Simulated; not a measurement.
# Sr2MgH6, a composed functional: a self-consistent calculation at fixed positions

Program: an electronic-structure code (development build), plane waves with its own PAW datasets. The cell is a known structure type with other elements put in, at an estimated volume. It was generated, and needn't be a real material.

## Input

Lengths are in Å, energies in eV and positions fractional. Keys for the starting density, mixing and convergence are left out.

```yaml
crystal:
  lattice:
    - [5.544033, 0.0, 0.0]
    - [-2.772016, 4.801276, 0.0]
    - [0.0, 0.0, 4.128535]
  atoms:
    - { symbol: Sr, position: [0.3333, 0.6667, 0.2641] }
    - { symbol: Sr, position: [0.6667, 0.3333, 0.7359] }
    - { symbol: Mg, position: [0.0, 0.0, 0.0] }
    - { symbol: H, position: [0.8221, 0.1779, 0.243] }
    - { symbol: H, position: [0.8221, 0.6442, 0.243] }
    - { symbol: H, position: [0.3558, 0.1779, 0.243] }
    - { symbol: H, position: [0.1779, 0.8221, 0.757] }
    - { symbol: H, position: [0.6442, 0.8221, 0.757] }
    - { symbol: H, position: [0.1779, 0.3558, 0.757] }
kpoints:
  mp_grid: { grid: [4, 4, 4], shift: [0.0, 0.0, 0.0] }
magnetization:
  spin_polarized: false
scf:
  occupations: { method: fermi_dirac }
  lower_state_search: "off"
hamiltonian:
  pseudopotentials: { kind: paw }
  xc: { exchange: slater, correlation: pbe }
basis:
  ecutwfc: 420
```

## Result

- Free energy: -8786.6781 eV per cell, -976.2976 eV per atom (its zero depends on the PAW datasets)
- Energy extrapolated to zero smearing: -8786.6780 eV per cell
- Valence electrons: 36
- k-points at the start of the run: 24
- Spin: not polarised

Electrons near each atom are the smooth valence density's integral over a sphere (radii in Å: Sr 1.40, Mg 1.40, H 0.66). The spheres may overlap, only waves up to 11 Å⁻¹ are summed, and the values aren't ionic charges.

| Atom | Electrons |
|---|---|
| Sr 1 | 8.05 |
| Sr 2 | 8.05 |
| Mg 3 | 9.16 |
| H 4 | 0.59 |
| H 5 | 0.59 |
| H 6 | 0.59 |
| H 7 | 0.59 |
| H 8 | 0.59 |
| H 9 | 0.59 |

Long-wave Fourier components of the smooth valence density, as its integral over the cell times exp(-iG·r), in electrons:

| h k l | d, Å | Re | Im |
|---|---|---|---|
| 1 0 0 | 4.801 | 1.90 | 0.00 |
| 0 1 0 | 4.801 | 1.90 | 0.00 |
| 1 -1 0 | 4.801 | 1.89 | 0.00 |
| 0 0 1 | 4.128 | 7.18 | 0.00 |
| 0 1 1 | 3.130 | 14.5 | 0.00 |
| 0 1 -1 | 3.130 | 0.80 | 0.00 |
| 1 0 1 | 3.130 | 0.80 | 0.00 |
| 1 0 -1 | 3.130 | 14.5 | 0.00 |
| 1 -1 1 | 3.130 | 14.5 | 0.00 |
| 1 -1 -1 | 3.130 | 0.80 | 0.00 |
| 1 1 0 | 2.772 | 13.9 | 0.00 |
| 2 -1 0 | 2.772 | 13.9 | 0.00 |
| 1 -2 0 | 2.772 | 13.9 | 0.00 |
| 2 0 0 | 2.401 | 1.28 | 0.00 |

This state isn't known to be the ground state.
